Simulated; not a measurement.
# TmPb2Ge2, PBE: a self-consistent calculation at fixed positions

Program: an electronic-structure code (development build), plane waves with its own PAW datasets. The cell is a known structure type with other elements put in, then strained and with its atoms displaced. It was generated, and needn't be a real material.

## Input

Lengths are in Å, energies in eV and positions fractional. Keys for the starting density, mixing and convergence are left out.

```yaml
crystal:
  lattice:
    - [0.08185, 4.471496, 0.013958]
    - [4.3647, 0.08185, -0.103322]
    - [2.352065, 2.259274, -5.753011]
  atoms:
    - { symbol: Tm, position: [0.993918, 0.996477, 0.037401] }
    - { symbol: Pb, position: [0.743179, 0.253514, 0.489817] }
    - { symbol: Pb, position: [0.235727, 0.740653, 0.500928] }
    - { symbol: Ge, position: [0.40261, 0.348075, 0.252587] }
    - { symbol: Ge, position: [0.630881, 0.58787, 0.762617] }
kpoints:
  mp_grid: { grid: [4, 5, 3], shift: [0.0, 0.0, 0.0] }
magnetization:
  spin_polarized: false
scf:
  occupations: { method: fermi_dirac }
  lower_state_search: "off"
hamiltonian:
  pseudopotentials: { kind: paw }
  xc: pbe
basis:
  ecutwfc: 420
```

## Result

- Free energy: -45311.0688 eV per cell, -9062.2138 eV per atom (its zero depends on the PAW datasets)
- Energy extrapolated to zero smearing: -45310.8769 eV per cell
- Valence electrons: 79
- k-points at the start of the run: 31
- Spin: not polarised

Electrons near each atom are the smooth valence density's integral over a sphere (radii in Å: Tm 1.40, Pb 1.40, Ge 1.40). The spheres may overlap, only waves up to 11 Å⁻¹ are summed, and the values aren't ionic charges.

| Atom | Electrons |
|---|---|
| Tm 1 | 20.84 |
| Pb 2 | 12.43 |
| Pb 3 | 12.41 |
| Ge 4 | 13.29 |
| Ge 5 | 13.11 |

Long-wave Fourier components of the smooth valence density, as its integral over the cell times exp(-iG·r), in electrons:

| h k l | d, Å | Re | Im |
|---|---|---|---|
| 0 0 1 | 5.704 | -2.48 | -5.43 |
| 1 0 0 | 4.172 | 1.82 | 2.54 |
| 1 0 1 | 4.151 | 2.96 | -1.23 |
| 0 1 1 | 4.136 | 2.22 | -6.34 |
| 0 1 0 | 4.010 | 1.34 | -2.88 |
| 1 1 1 | 3.180 | 20.2 | -3.68 |
| 1 -1 0 | 3.064 | 19.3 | -6.37 |
| 0 1 2 | 2.934 | 27.5 | -5.36 |
| 1 0 -1 | 2.907 | 26.1 | 3.48 |
| 1 0 2 | 2.885 | 26.6 | -9.24 |
| 0 0 2 | 2.852 | 9.10 | -4.40 |
| 1 1 2 | 2.812 | 27.1 | -4.12 |
| 0 1 -1 | 2.802 | 27.7 | 6.88 |
| 1 1 0 | 2.745 | 30.3 | 2.27 |

This state isn't known to be the ground state.
